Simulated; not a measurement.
# Sr2O3Fe, PBE: a self-consistent calculation at fixed positions

Program: an electronic-structure code (development build), plane waves with its own PAW datasets. The cell is a known structure type with other elements put in, then strained and with its atoms displaced. It was generated, and needn't be a real material.

## Input

Lengths are in Å, energies in eV and positions fractional. Keys for the starting density, mixing and convergence are left out.

```yaml
crystal:
  lattice:
    - [2.502971, 2.566387, -0.062903]
    - [2.511747, -2.574953, -0.05234]
    - [1.844659, 0.020357, -11.261928]
  atoms:
    - { symbol: Sr, position: [0.420623, 0.435424, 0.726525] }
    - { symbol: Sr, position: [0.588706, 0.566744, 0.269425] }
    - { symbol: O, position: [0.012571, 0.994501, 0.658371] }
    - { symbol: O, position: [0.996656, 0.996554, 0.343229] }
    - { symbol: Fe, position: [0.980841, 0.008964, 0.500159] }
    - { symbol: O, position: [0.49957, 0.501815, 0.503264] }
kpoints:
  mp_grid: { grid: [5, 5, 2], shift: [0.5, 0.5, 0.0] }
magnetization:
  spin_polarized: false
scf:
  occupations: { method: fermi_dirac }
  lower_state_search: "off"
hamiltonian:
  pseudopotentials: { kind: paw }
  xc: pbe
basis:
  ecutwfc: 420
```

## Result

- Free energy: -13272.0728 eV per cell, -2212.0121 eV per atom (its zero depends on the PAW datasets)
- Energy extrapolated to zero smearing: -13271.8915 eV per cell
- Valence electrons: 54
- k-points at the start of the run: 26
- Spin: not polarised

Electrons near each atom are the smooth valence density's integral over a sphere (radii in Å: Sr 1.40, O 0.95, Fe 1.40). The spheres may overlap, only waves up to 11 Å⁻¹ are summed, and the values aren't ionic charges.

| Atom | Electrons |
|---|---|
| Sr 1 | 8.08 |
| Sr 2 | 8.05 |
| O 3 | 5.65 |
| O 4 | 5.66 |
| Fe 5 | 15.94 |
| O 6 | 5.44 |

Long-wave Fourier components of the smooth valence density, as its integral over the cell times exp(-iG·r), in electrons:

| h k l | d, Å | Re | Im |
|---|---|---|---|
| 0 0 1 | 11.216 | -30.5 | 0.14 |
| 0 0 2 | 5.608 | 0.92 | -0.61 |
| 0 0 3 | 3.739 | -2.68 | 0.35 |
| 0 1 0 | 3.566 | 7.16 | -0.30 |
| 1 0 0 | 3.551 | 7.66 | 1.46 |
| 0 1 1 | 3.534 | -7.07 | 0.44 |
| 1 0 1 | 3.526 | -5.47 | -1.50 |
| 0 1 -1 | 3.277 | -15.0 | 0.58 |
| 1 0 -1 | 3.261 | -16.5 | -1.02 |
| 0 1 2 | 3.204 | 11.0 | -0.36 |
| 1 0 2 | 3.203 | 9.66 | 1.71 |
| 0 1 -2 | 2.846 | 11.7 | -1.13 |
| 1 0 -2 | 2.832 | 11.9 | 0.76 |
| 0 0 4 | 2.804 | 16.8 | 0.10 |

This state isn't known to be the ground state.
